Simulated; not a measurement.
# Sn2Al2Be3, a composed functional: a self-consistent calculation at fixed positions

Program: an electronic-structure code (development build), plane waves with its own PAW datasets. The cell is a known structure type with other elements put in, at an estimated volume. It was generated, and needn't be a real material.

## Input

Lengths are in Å, energies in eV and positions fractional. Keys for the starting density, mixing and convergence are left out.

```yaml
crystal:
  lattice:
    - [0.0, 0.0, 4.17144]
    - [3.76729, 0.0, 0.0]
    - [1.883645, 8.350896, -2.08572]
  atoms:
    - { symbol: Sn, position: [0.3584, 0.6416, 0.7168] }
    - { symbol: Sn, position: [0.6416, 0.3584, 0.2832] }
    - { symbol: Al, position: [0.4351, 0.0649, 0.8702] }
    - { symbol: Al, position: [0.5649, 0.9351, 0.1298] }
    - { symbol: Be, position: [0.0, 0.5, 0.0] }
    - { symbol: Be, position: [0.1832, 0.8168, 0.3664] }
    - { symbol: Be, position: [0.8168, 0.1832, 0.6336] }
kpoints:
  mp_grid: { grid: [3, 3, 1], shift: [0, 0, 0] }
magnetization:
  spin_polarized: false
scf:
  occupations: { method: fermi_dirac }
hamiltonian:
  pseudopotentials: { kind: paw }
  xc:
    exchange: hjs_pbesol
    correlation: pbesol
    exx: { coeff: 0.214, omega: 0.269 }
basis:
  ecutwfc: 420
```

## Result

The hybrid ran on the mesh above. Its free energy and density were then corrected to a 5×5×2 mesh, by adding the change that a PBEsol run showed between the two meshes.

- Free energy: -13261.3153 eV per cell, -1894.4736 eV per atom (its zero depends on the PAW datasets)
- Valence electrons: 40
- k-points at the start of the run: 5
- Spin: not polarised

Electrons near each atom are the smooth valence density's integral over a sphere (radii in Å: Sn 1.40, Al 1.40, Be 1.31). The spheres may overlap, only waves up to 11 Å⁻¹ are summed, and the values aren't ionic charges.

| Atom | Electrons |
|---|---|
| Sn 1 | 12.63 |
| Sn 2 | 12.63 |
| Al 3 | 2.76 |
| Al 4 | 2.76 |
| Be 5 | 1.22 |
| Be 6 | 1.27 |
| Be 7 | 1.27 |

Long-wave Fourier components of the smooth valence density, as its integral over the cell times exp(-iG·r), in electrons:

| h k l | d, Å | Re | Im |
|---|---|---|---|
| 0 0 1 | 8.351 | -2.55 | 0.00 |
| 0 0 2 | 4.175 | -18.2 | 0.00 |
| 1 0 0 | 4.047 | -13.5 | 0.00 |
| 1 0 -1 | 4.047 | -13.5 | 0.00 |
| 0 1 0 | 3.675 | -10.3 | 0.00 |
| 0 1 1 | 3.675 | -10.3 | 0.00 |
| 1 0 1 | 3.338 | 14.8 | 0.00 |
| 1 0 -2 | 3.338 | 14.8 | 0.00 |
| 0 1 2 | 3.120 | 14.0 | 0.00 |
| 0 1 -1 | 3.120 | 14.0 | 0.00 |
| 1 1 0 | 2.796 | 14.9 | 0.00 |
| 1 -1 -1 | 2.796 | 14.8 | 0.00 |
| 0 0 3 | 2.784 | 9.22 | 0.00 |
| 1 1 1 | 2.651 | -3.85 | 0.00 |

This state isn't known to be the ground state.
